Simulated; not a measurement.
# Cl2Cr4O8, PBE +U: a self-consistent calculation at fixed positions

Program: an electronic-structure code (development build), plane waves with its own PAW datasets. The cell is a known structure type with other elements put in, at an estimated volume. It was generated, and needn't be a real material.

## Input

Lengths are in Å, energies in eV and positions fractional. Keys for the starting density, mixing and convergence are left out.

```yaml
crystal:
  lattice:
    - [0.0, 4.33996849, 4.33996849]
    - [4.33996849, 0.0, 4.33996849]
    - [4.33996849, 4.33996849, 0.0]
  atoms:
    - { symbol: Cl, position: [0.125, 0.125, 0.125] }
    - { symbol: Cl, position: [0.875, 0.875, 0.875] }
    - { symbol: Cr, position: [0.5, 0.5, 0.5] }
    - { symbol: Cr, position: [0.0, 0.5, 0.5] }
    - { symbol: Cr, position: [0.5, 0.5, 0.0] }
    - { symbol: Cr, position: [0.5, 0.0, 0.5] }
    - { symbol: O, position: [0.2616, 0.2616, 0.2616] }
    - { symbol: O, position: [0.2848, 0.7384, 0.7384] }
    - { symbol: O, position: [0.2616, 0.2616, 0.7152] }
    - { symbol: O, position: [0.7384, 0.2848, 0.7384] }
    - { symbol: O, position: [0.7152, 0.2616, 0.2616] }
    - { symbol: O, position: [0.7384, 0.7384, 0.7384] }
    - { symbol: O, position: [0.2616, 0.7152, 0.2616] }
    - { symbol: O, position: [0.7384, 0.7384, 0.2848] }
kpoints:
  mp_grid: { grid: [4, 4, 4], shift: [0.0, 0.0, 0.0] }
magnetization:
  spin_polarized: true
scf:
  occupations: { method: cold, width: 0.2023 }
hamiltonian:
  pseudopotentials: { kind: paw }
  xc: pbe
  hubbard:
    projectors: all-electron-ortho-atomic
    sites: [{ species: Cr, l: d, u_eff: 2.26 }]
basis:
  ecutwfc: 420
```

## Result

- Free energy: -20195.1526 eV per cell, -1442.5109 eV per atom (its zero depends on the PAW datasets)
- Energy extrapolated to zero smearing: -20195.1732 eV per cell
- Valence electrons: 118
- k-points at the start of the run: 8
- Spin: collinear
- Total spin moment of the cell: about 6.0 μB

Electrons near each atom are the smooth valence density's integral over a sphere (radii in Å: Cl 1.28, Cr 1.40, O 0.95). The spheres may overlap, only waves up to 11 Å⁻¹ are summed, and the values aren't ionic charges. The spin moments are the program's own, from other spheres that don't overlap.

| Atom | Electrons | Spin moment, μB |
|---|---|---|
| Cl 1 | 6.13 | -0.93 |
| Cl 2 | 6.13 | -0.93 |
| Cr 3 | 13.53 | 2.42 |
| Cr 4 | 13.53 | 2.42 |
| Cr 5 | 13.53 | 2.42 |
| Cr 6 | 13.53 | 2.42 |
| O 7 | 5.63 | -0.32 |
| O 8 | 5.63 | -0.32 |
| O 9 | 5.63 | -0.32 |
| O 10 | 5.63 | -0.32 |
| O 11 | 5.63 | -0.32 |
| O 12 | 5.63 | -0.32 |
| O 13 | 5.63 | -0.32 |
| O 14 | 5.63 | -0.32 |

Long-wave Fourier components of the smooth valence density, as its integral over the cell times exp(-iG·r), in electrons:

| h k l | d, Å | Re | Im |
|---|---|---|---|
| 0 0 1 | 5.011 | -20.6 | 0.00 |
| 0 1 0 | 5.011 | -20.6 | 0.00 |
| 1 0 0 | 5.011 | -20.6 | 0.00 |
| 1 1 1 | 5.011 | 20.6 | 0.00 |
| 0 1 -1 | 3.069 | 7.70 | 0.00 |
| 1 0 -1 | 3.069 | 7.70 | 0.00 |
| 1 1 2 | 3.069 | -7.70 | 0.00 |
| 1 2 1 | 3.069 | -7.70 | 0.00 |
| 1 -1 0 | 3.069 | 7.70 | 0.00 |
| 2 1 1 | 3.069 | -7.70 | 0.00 |
| 0 1 2 | 2.617 | -19.4 | 0.00 |
| 0 2 1 | 2.617 | -19.4 | 0.00 |
| 1 0 2 | 2.617 | -19.4 | 0.00 |
| 1 1 -1 | 2.617 | 19.4 | 0.00 |

This state isn't known to be the ground state.
